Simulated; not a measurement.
# Si4Ta4Ir4, LDA: a self-consistent calculation at fixed positions

Program: an electronic-structure code (development build), plane waves with its own PAW datasets. The cell is disordered. It was generated, and needn't be a real material.

## Input

Lengths are in Å, energies in eV and positions fractional. Keys for the starting density, mixing and convergence are left out.

```yaml
crystal:
  lattice:
    - [6.886074, -0.464379, -1.142046]
    - [-0.964698, 4.475884, 1.325584]
    - [0.158653, -0.785846, 6.021581]
  atoms:
    - { symbol: Si, position: [0.097154, 0.471972, 0.173518] }
    - { symbol: Si, position: [0.473914, 0.245203, 0.775294] }
    - { symbol: Si, position: [0.357252, 0.804777, 0.300005] }
    - { symbol: Si, position: [0.851602, 0.641464, 0.009522] }
    - { symbol: Ta, position: [0.827421, 0.398415, 0.662116] }
    - { symbol: Ta, position: [0.171236, 0.07664, 0.996793] }
    - { symbol: Ta, position: [0.523295, 0.76478, 0.96918] }
    - { symbol: Ta, position: [0.47329, 0.342, 0.357617] }
    - { symbol: Ir, position: [0.220367, 0.692532, 0.644808] }
    - { symbol: Ir, position: [0.025335, 0.062669, 0.52408] }
    - { symbol: Ir, position: [0.767779, 0.173473, 0.218842] }
    - { symbol: Ir, position: [0.648228, 0.832393, 0.561513] }
kpoints:
  mp_grid: { grid: [3, 4, 3], shift: [0.0, 0.0, 0.5] }
magnetization:
  spin_polarized: false
scf:
  occupations: { method: methfessel_paxton, width: 0.014 }
  lower_state_search: "off"
hamiltonian:
  pseudopotentials: { kind: paw }
  xc: lda
basis:
  ecutwfc: 420
```

## Result

- Free energy: -87816.6960 eV per cell, -7318.0580 eV per atom (its zero depends on the PAW datasets)
- Energy extrapolated to zero smearing: -87816.6960 eV per cell
- Valence electrons: 136
- k-points at the start of the run: 19
- Spin: not polarised

Electrons near each atom are the smooth valence density's integral over a sphere (radii in Å: Si 1.40, Ta 1.40, Ir 1.40). The spheres may overlap, only waves up to 11 Å⁻¹ are summed, and the values aren't ionic charges.

| Atom | Electrons |
|---|---|
| Si 1 | 4.14 |
| Si 2 | 3.79 |
| Si 3 | 4.50 |
| Si 4 | 4.02 |
| Ta 5 | 11.40 |
| Ta 6 | 11.35 |
| Ta 7 | 11.53 |
| Ta 8 | 11.52 |
| Ir 9 | 16.12 |
| Ir 10 | 16.14 |
| Ir 11 | 16.40 |
| Ir 12 | 16.40 |

Long-wave Fourier components of the smooth valence density, as the integral over the cell of the density times exp(-iG·r), in electrons:

| h k l | d, Å | Re | Im |
|---|---|---|---|
| 1 0 0 | 6.633 | -1.74 | 7.46 |
| 0 0 1 | 5.984 | -21.6 | 5.30 |
| 1 0 -1 | 4.649 | -14.5 | -12.1 |
| 0 1 0 | 4.506 | 13.9 | -0.06 |
| 1 -1 0 | 4.371 | -2.50 | 15.7 |
| 1 0 1 | 4.263 | 3.02 | 0.39 |
| 1 -1 -1 | 3.856 | -3.15 | -1.90 |
| 0 1 1 | 3.819 | -22.7 | -8.00 |
| 0 1 -1 | 3.414 | 20.3 | 2.72 |
| 2 0 0 | 3.316 | -6.65 | -13.2 |
| 1 1 0 | 3.304 | 18.0 | -11.7 |
| 1 -1 1 | 3.274 | -2.48 | -8.23 |
| 2 -1 0 | 3.148 | -12.8 | -12.8 |
| 2 0 -1 | 3.014 | -8.78 | 6.71 |

This state isn't known to be the ground state.
